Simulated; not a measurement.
# Yb2Zr2Si4, PBE: a self-consistent calculation at fixed positions

Program: an electronic-structure code (development build), plane waves with its own PAW datasets. The cell is a known structure type with other elements put in, then strained and with its atoms displaced. It was generated, and needn't be a real material.

## Input

Lengths are in Å, energies in eV and positions fractional. Keys for the starting density, mixing and convergence are left out.

```yaml
crystal:
  lattice:
    - [4.146888, 0.012754, 0.023561]
    - [2.048581, -8.061192, 0.025212]
    - [-0.023287, 0.00681, -4.079951]
  atoms:
    - { symbol: Yb, position: [0.104608, 0.768956, 0.781367] }
    - { symbol: Yb, position: [0.917114, 0.238397, 0.230805] }
    - { symbol: Zr, position: [0.30119, 0.367666, 0.752493] }
    - { symbol: Zr, position: [0.655172, 0.641699, 0.2243] }
    - { symbol: Si, position: [0.716601, 0.525617, 0.727633] }
    - { symbol: Si, position: [0.25258, 0.489208, 0.249897] }
    - { symbol: Si, position: [0.44498, 0.085837, 0.799251] }
    - { symbol: Si, position: [0.526525, 0.911936, 0.249217] }
kpoints:
  mp_grid: { grid: [5, 3, 5], shift: [0.5, 0.0, 0.0] }
magnetization:
  spin_polarized: false
scf:
  occupations: { method: fermi_dirac }
  lower_state_search: "off"
hamiltonian:
  pseudopotentials: { kind: paw }
  xc: pbe
basis:
  ecutwfc: 420
```

## Result

- Free energy: -38495.7271 eV per cell, -4811.9659 eV per atom (its zero depends on the PAW datasets)
- Energy extrapolated to zero smearing: -38495.5993 eV per cell
- Valence electrons: 88
- k-points at the start of the run: 38
- Spin: not polarised

Electrons near each atom are the smooth valence density's integral over a sphere (radii in Å: Yb 1.40, Zr 1.40, Si 1.40). The spheres may overlap, only waves up to 11 Å⁻¹ are summed, and the values aren't ionic charges.

| Atom | Electrons |
|---|---|
| Yb 1 | 22.23 |
| Yb 2 | 22.23 |
| Zr 3 | 11.15 |
| Zr 4 | 11.30 |
| Si 5 | 4.42 |
| Si 6 | 4.42 |
| Si 7 | 3.68 |
| Si 8 | 3.80 |

Long-wave Fourier components of the smooth valence density, as its integral over the cell times exp(-iG·r), in electrons:

| h k l | d, Å | Re | Im |
|---|---|---|---|
| 0 1 0 | 8.067 | -10.7 | 0.68 |
| 0 0 1 | 4.080 | 7.94 | -0.27 |
| 0 2 0 | 4.034 | -34.0 | 1.50 |
| 1 0 0 | 4.022 | 20.1 | -3.54 |
| 1 1 0 | 4.010 | 13.8 | -3.29 |
| 0 1 -1 | 3.646 | 23.6 | 1.46 |
| 0 1 1 | 3.636 | -22.7 | 2.26 |
| 1 -1 0 | 3.294 | -4.79 | 2.87 |
| 1 2 0 | 3.274 | -13.2 | 3.64 |
| 1 0 -1 | 2.879 | -22.8 | -0.48 |
| 1 1 -1 | 2.877 | 36.0 | -1.03 |
| 0 2 -1 | 2.873 | 9.76 | -1.66 |
| 0 2 1 | 2.864 | -20.0 | 0.48 |
| 1 0 1 | 2.850 | 29.2 | -0.62 |

This state isn't known to be the ground state.
